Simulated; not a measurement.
# Tb2Hg2, PBE: a self-consistent calculation at fixed positions

Program: an electronic-structure code (development build), plane waves with its own PAW datasets. The cell is strained, with displaced atoms. It was generated, and needn't be a real material.

## Input

Lengths are in Å, energies in eV and positions fractional. Keys for the starting density, mixing and convergence are left out.

```yaml
crystal:
  lattice:
    - [7.505867, -0.085285, -0.058796]
    - [-0.042642, 3.737098, 0.024711]
    - [-0.029398, 0.024711, 3.810583]
  atoms:
    - { symbol: Tb, position: [0.248926, 0.532831, 0.517452], spin: 6.0 }
    - { symbol: Tb, position: [0.762181, 0.477267, 0.509296], spin: -6.0 }
    - { symbol: Hg, position: [0.989574, 0.003943, 0.012803], spin: 0.0 }
    - { symbol: Hg, position: [0.496867, 0.018604, 0.962741], spin: 0.0 }
kpoints:
  mp_grid: { grid: [3, 5, 5], shift: [0.0, 0.0, 0.5] }
magnetization:
  spin_polarized: true
scf:
  occupations: { method: fermi_dirac }
hamiltonian:
  pseudopotentials: { kind: paw }
  xc: pbe
basis:
  ecutwfc: 420
```

## Result

- Free energy: -47516.4925 eV per cell, -11879.1231 eV per atom (its zero depends on the PAW datasets)
- Energy extrapolated to zero smearing: -47516.2527 eV per cell
- Valence electrons: 78
- k-points at the start of the run: 38
- Spin: collinear
- Total spin moment of the cell: about 0.0 μB

Electrons near each atom are the smooth valence density's integral over a sphere (radii in Å: Tb 1.40, Hg 1.40). The spheres may overlap, only waves up to 11 Å⁻¹ are summed, and the values aren't ionic charges. The spin moments are the program's own, from other spheres that don't overlap.

| Atom | Electrons | Spin moment, μB |
|---|---|---|
| Tb 1 | 16.70 | 5.74 |
| Tb 2 | 16.72 | -5.75 |
| Hg 3 | 18.69 | 0.00 |
| Hg 4 | 18.65 | 0.00 |

Long-wave Fourier components of the smooth valence density, as its integral over the cell times exp(-iG·r), in electrons:

| h k l | d, Å | Re | Im |
|---|---|---|---|
| 1 0 0 | 7.504 | 1.39 | 0.80 |
| 0 0 1 | 3.810 | 2.25 | 4.53 |
| 2 0 0 | 3.752 | 2.61 | 4.37 |
| 0 1 0 | 3.736 | 2.91 | -1.24 |
| 1 0 -1 | 3.418 | -1.54 | 4.88 |
| 1 0 1 | 3.376 | 0.04 | -3.61 |
| 1 -1 0 | 3.375 | -5.31 | -0.62 |
| 1 1 0 | 3.315 | 3.33 | 1.64 |
| 2 0 -1 | 2.694 | 43.1 | 0.48 |
| 0 1 1 | 2.685 | 42.8 | -2.24 |
| 2 -1 0 | 2.678 | 42.5 | 2.72 |
| 2 0 1 | 2.653 | 42.3 | 0.38 |
| 0 1 -1 | 2.651 | 42.1 | -2.13 |
| 2 1 0 | 2.618 | 42.2 | -1.76 |

This state isn't known to be the ground state. An open f shell has many self-consistent states, and a run often ends in a higher one.
